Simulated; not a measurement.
# Br4Cu4Se4Au4S, PBE: a self-consistent calculation at fixed positions

Program: an electronic-structure code (development build), plane waves with its own PAW datasets. The cell is a crystal's, with a point defect. It was generated, and needn't be a real material.

## Input

Lengths are in Å, energies in eV and positions fractional. Keys for the starting density, mixing and convergence are left out.

```yaml
crystal:
  lattice:
    - [9.993013, -0.014062, -0.111147]
    - [-0.005944, 4.173375, -0.044451]
    - [-0.10085, -0.095417, 9.117767]
  atoms:
    - { symbol: Br, position: [0.235218, 0.024615, 0.456461] }
    - { symbol: Br, position: [0.748775, 0.993278, 0.529845] }
    - { symbol: Cu, position: [0.084798, 0.975865, 0.211204] }
    - { symbol: Cu, position: [0.414289, 0.035747, 0.223284] }
    - { symbol: Cu, position: [0.593246, 0.998268, 0.783682] }
    - { symbol: Cu, position: [0.908041, 0.008036, 0.779404] }
    - { symbol: Br, position: [0.254139, 0.019776, 0.017883] }
    - { symbol: Br, position: [0.764508, 0.969053, 0.984866] }
    - { symbol: Se, position: [0.013684, 0.522576, 0.768505] }
    - { symbol: Se, position: [0.504265, 0.480289, 0.780451] }
    - { symbol: Se, position: [0.524206, 0.500457, 0.252427] }
    - { symbol: Se, position: [0.989687, 0.475619, 0.241185] }
    - { symbol: Au, position: [0.255099, 0.524394, 0.777432] }
    - { symbol: Au, position: [0.777165, 0.486181, 0.229706] }
    - { symbol: Au, position: [0.006535, 0.507909, 0.510102] }
    - { symbol: Au, position: [0.507536, 0.498866, 0.491142] }
    - { symbol: S, position: [0.762856, 0.450927, 0.850544] }
kpoints:
  mp_grid: { grid: [2, 4, 2], shift: [0.5, 0.0, 0.0] }
magnetization:
  spin_polarized: false
scf:
  occupations: { method: fermi_dirac }
  lower_state_search: "off"
hamiltonian:
  pseudopotentials: { kind: paw }
  xc: pbe
basis:
  ecutwfc: 420
```

## Result

- Free energy: -113005.5478 eV per cell, -6647.3852 eV per atom (its zero depends on the PAW datasets)
- Energy extrapolated to zero smearing: -113005.3926 eV per cell
- Valence electrons: 250
- k-points at the start of the run: 8
- Spin: not polarised

Electrons near each atom are the smooth valence density's integral over a sphere (radii in Å: Br 1.40, Cu 1.40, Se 1.40, Au 1.40, S 1.32). The spheres may overlap, only waves up to 11 Å⁻¹ are summed, and the values aren't ionic charges.

| Atom | Electrons |
|---|---|
| Br 1 | 5.98 |
| Br 2 | 5.98 |
| Cu 3 | 18.57 |
| Cu 4 | 18.51 |
| Cu 5 | 18.73 |
| Cu 6 | 18.71 |
| Br 7 | 6.07 |
| Br 8 | 6.21 |
| Se 9 | 15.37 |
| Se 10 | 15.27 |
| Se 11 | 15.52 |
| Se 12 | 15.69 |
| Au 13 | 17.80 |
| Au 14 | 18.12 |
| Au 15 | 17.86 |
| Au 16 | 17.93 |
| S 17 | 5.30 |

Long-wave Fourier components of the smooth valence density, as its integral over the cell times exp(-iG·r), in electrons:

| h k l | d, Å | Re | Im |
|---|---|---|---|
| 1 0 0 | 9.991 | 4.12 | 9.13 |
| 0 0 1 | 9.114 | -7.13 | 3.44 |
| 1 0 -1 | 6.809 | 8.39 | 2.67 |
| 1 0 1 | 6.660 | -6.17 | 1.00 |
| 2 0 0 | 4.996 | 59.8 | -1.04 |
| 0 0 2 | 4.557 | -95.0 | 12.0 |
| 2 0 -1 | 4.422 | -30.4 | 9.93 |
| 2 0 1 | 4.340 | -21.6 | -1.82 |
| 1 0 -2 | 4.181 | 4.84 | 5.59 |
| 0 1 0 | 4.173 | -30.7 | -3.32 |
| 1 0 2 | 4.112 | -8.03 | -14.2 |
| 1 -1 0 | 3.855 | -3.63 | -9.99 |
| 1 1 0 | 3.846 | 1.23 | 2.30 |
| 0 1 -1 | 3.825 | 35.5 | 1.36 |

This state isn't known to be the ground state.
